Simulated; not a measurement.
# Cu2H2, r2SCAN: a self-consistent calculation at fixed positions

Program: an electronic-structure code (development build), plane waves with its own PAW datasets. The cell matches entry 9008866 of the Crystallography Open Database, at 1.049 times its volume per atom.

## Input

Lengths are in Å, energies in eV and positions fractional. Keys for the starting density, mixing and convergence are left out.

```yaml
crystal:
  lattice:
    - [1.46955, 2.545334, 0.0]
    - [-1.46955, 2.545334, 0.0]
    - [0.0, 0.0, 4.687525]
  atoms:
    - { symbol: Cu, position: [0.33333, 0.33334, 0.0] }
    - { symbol: Cu, position: [0.66666, 0.66667, 0.5] }
    - { symbol: H, position: [0.33333, 0.33334, 0.385] }
    - { symbol: H, position: [0.66666, 0.66667, 0.885] }
kpoints:
  mp_grid: { grid: [7, 7, 4], shift: [0.0, 0.0, 0.0] }
magnetization:
  spin_polarized: false
scf:
  occupations: { method: gaussian, width: 0.0442 }
  lower_state_search: "off"
hamiltonian:
  pseudopotentials: { kind: paw }
  xc: r2scan
basis:
  ecutwfc: 500
```

## Result

- Free energy: -13293.7699 eV per cell, -3323.4425 eV per atom (its zero depends on the PAW datasets)
- Energy extrapolated to zero smearing: -13293.7699 eV per cell
- Valence electrons: 40
- k-points at the start of the run: 24
- Spin: not polarised

Electrons near each atom are the smooth valence density's integral over a sphere (radii in Å: Cu 1.40, H 0.66). The spheres may overlap, only waves up to 11 Å⁻¹ are summed, and the values aren't ionic charges.

| Atom | Electrons |
|---|---|
| Cu 1 | 18.50 |
| Cu 2 | 18.50 |
| H 3 | 0.73 |
| H 4 | 0.73 |

Long-wave Fourier components of the smooth valence density, as its integral over the cell times exp(-iG·r), in electrons:

| h k l | d, Å | Re | Im |
|---|---|---|---|
| 0 1 0 | 2.545 | -14.0 | 0.00 |
| 1 0 0 | 2.545 | -14.0 | 0.00 |
| 1 1 0 | 2.545 | -14.0 | 0.00 |
| 0 0 2 | 2.344 | 25.7 | 1.09 |
| 0 1 1 | 2.237 | -0.59 | -20.8 |
| 0 1 -1 | 2.237 | 0.59 | -20.8 |
| 1 0 1 | 2.237 | -0.59 | -20.8 |
| 1 0 -1 | 2.237 | 0.59 | -20.8 |
| 1 1 1 | 2.237 | 0.59 | 20.8 |
| 1 1 -1 | 2.237 | -0.59 | 20.8 |
| 0 1 2 | 1.724 | -10.1 | -0.33 |
| 0 1 -2 | 1.724 | -10.1 | 0.33 |
| 1 0 2 | 1.724 | -10.1 | -0.33 |
| 1 0 -2 | 1.724 | -10.1 | 0.33 |

This state isn't known to be the ground state.
